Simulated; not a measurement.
# YbIn5Co, PBE: a self-consistent calculation at fixed positions

Program: an electronic-structure code (development build), plane waves with its own PAW datasets. The cell is strained, with displaced atoms. It was generated, and needn't be a real material.

## Input

Lengths are in Å, energies in eV and positions fractional. Keys for the starting density, mixing and convergence are left out.

```yaml
crystal:
  lattice:
    - [4.730319, -0.021175, 0.02769]
    - [-0.021175, 4.639342, -0.090643]
    - [0.045146, -0.147785, 7.756477]
  atoms:
    - { symbol: Yb, position: [0.997267, 4.0e-05, 0.000648] }
    - { symbol: In, position: [0.498608, 0.497453, 0.003965] }
    - { symbol: In, position: [0.495417, 0.997001, 0.303457] }
    - { symbol: In, position: [0.004952, 0.502871, 0.311069] }
    - { symbol: In, position: [0.500787, 0.000661, 0.696904] }
    - { symbol: In, position: [0.000868, 0.499992, 0.701583] }
    - { symbol: Co, position: [0.008878, 0.993621, 0.500274] }
kpoints:
  mp_grid: { grid: [4, 4, 3], shift: [0.5, 0.0, 0.5] }
magnetization:
  spin_polarized: false
scf:
  occupations: { method: fermi_dirac }
  lower_state_search: "off"
hamiltonian:
  pseudopotentials: { kind: paw }
  xc: pbe
basis:
  ecutwfc: 420
```

## Result

- Free energy: -46911.7868 eV per cell, -6701.6838 eV per atom (its zero depends on the PAW datasets)
- Energy extrapolated to zero smearing: -46911.7036 eV per cell
- Valence electrons: 106
- k-points at the start of the run: 24
- Spin: not polarised

Electrons near each atom are the smooth valence density's integral over a sphere (radii in Å: Yb 1.40, In 1.40, Co 1.39). The spheres may overlap, only waves up to 11 Å⁻¹ are summed, and the values aren't ionic charges.

| Atom | Electrons |
|---|---|
| Yb 1 | 22.03 |
| In 2 | 11.43 |
| In 3 | 11.44 |
| In 4 | 11.46 |
| In 5 | 11.43 |
| In 6 | 11.44 |
| Co 7 | 16.47 |

Long-wave Fourier components of the smooth valence density, as its integral over the cell times exp(-iG·r), in electrons:

| h k l | d, Å | Re | Im |
|---|---|---|---|
| 0 0 1 | 7.752 | 2.24 | -0.03 |
| 1 0 0 | 4.730 | 24.9 | -1.19 |
| 0 1 0 | 4.637 | 24.8 | 0.76 |
| 1 0 1 | 4.058 | -5.41 | 1.68 |
| 0 1 -1 | 4.048 | -4.92 | -0.78 |
| 1 0 -1 | 4.017 | -4.35 | 0.82 |
| 0 1 1 | 3.913 | -4.15 | -0.90 |
| 0 0 2 | 3.876 | 13.6 | 0.50 |
| 1 -1 0 | 3.326 | 5.86 | -0.95 |
| 1 1 0 | 3.297 | 5.96 | 0.42 |
| 1 -1 1 | 3.096 | 21.9 | 0.99 |
| 1 1 -1 | 3.055 | 21.7 | 1.08 |
| 0 1 -2 | 3.032 | 21.5 | 0.91 |
| 1 -1 -1 | 3.018 | 21.5 | 1.87 |

This state isn't known to be the ground state.
